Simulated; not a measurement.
# Sc3Ag3Sn3, PBE: a self-consistent calculation at fixed positions

Program: an electronic-structure code (development build), plane waves with its own PAW datasets. The cell is strained, with displaced atoms. It was generated, and needn't be a real material.

## Input

Lengths are in Å, energies in eV and positions fractional. Keys for the starting density, mixing and convergence are left out.

```yaml
crystal:
  lattice:
    - [3.450938, 6.026092, 0.043339]
    - [-3.467679, 6.035758, -0.010351]
    - [0.032894, 0.011669, 4.201165]
  atoms:
    - { symbol: Sc, position: [0.571215, 0.444491, 0.508134] }
    - { symbol: Sc, position: [0.437272, 0.002989, 0.464351] }
    - { symbol: Sc, position: [0.997053, 0.566681, 0.486999] }
    - { symbol: Ag, position: [0.247386, 0.753504, 0.985864] }
    - { symbol: Ag, position: [0.752837, 0.998734, 0.017917] }
    - { symbol: Ag, position: [0.996709, 0.238039, 0.977186] }
    - { symbol: Sn, position: [0.67568, 0.663997, 0.998651] }
    - { symbol: Sn, position: [0.337826, 0.340243, 0.020868] }
    - { symbol: Sn, position: [0.000775, 0.001403, 0.495096] }
kpoints:
  mp_grid: { grid: [3, 3, 4], shift: [0.5, 0.5, 0.5] }
magnetization:
  spin_polarized: false
scf:
  occupations: { method: fermi_dirac }
  lower_state_search: "off"
hamiltonian:
  pseudopotentials: { kind: paw }
  xc: pbe
basis:
  ecutwfc: 420
```

## Result

- Free energy: -47254.9816 eV per cell, -5250.5535 eV per atom (its zero depends on the PAW datasets)
- Energy extrapolated to zero smearing: -47254.9445 eV per cell
- Valence electrons: 132
- k-points at the start of the run: 18
- Spin: not polarised

Electrons near each atom are the smooth valence density's integral over a sphere (radii in Å: Sc 1.40, Ag 1.40, Sn 1.40). The spheres may overlap, only waves up to 11 Å⁻¹ are summed, and the values aren't ionic charges.

| Atom | Electrons |
|---|---|
| Sc 1 | 9.55 |
| Sc 2 | 9.54 |
| Sc 3 | 9.55 |
| Ag 4 | 18.32 |
| Ag 5 | 18.34 |
| Ag 6 | 18.32 |
| Sn 7 | 12.64 |
| Sn 8 | 12.60 |
| Sn 9 | 12.57 |

Long-wave Fourier components of the smooth valence density, as the integral over the cell of the density times exp(-iG·r), in electrons:

| h k l | d, Å | Re | Im |
|---|---|---|---|
| 1 1 0 | 6.031 | 11.1 | -0.23 |
| 0 1 0 | 6.008 | 10.0 | 0.67 |
| 1 0 0 | 5.994 | 10.2 | 1.41 |
| 0 0 1 | 4.201 | 31.9 | -1.81 |
| 1 2 0 | 3.480 | 5.67 | 14.6 |
| 2 1 0 | 3.472 | 7.92 | -18.0 |
| 1 0 1 | 3.467 | 2.68 | 3.04 |
| 0 1 -1 | 3.460 | 2.50 | 2.64 |
| 1 -1 0 | 3.459 | 6.90 | 15.8 |
| 1 1 1 | 3.456 | 7.44 | 5.05 |
| 1 1 -1 | 3.438 | -1.29 | -2.92 |
| 0 1 1 | 3.425 | 2.51 | -2.27 |
| 1 0 -1 | 3.414 | 0.90 | -2.63 |
| 2 2 0 | 3.015 | 2.31 | -3.05 |

This state isn't known to be the ground state.
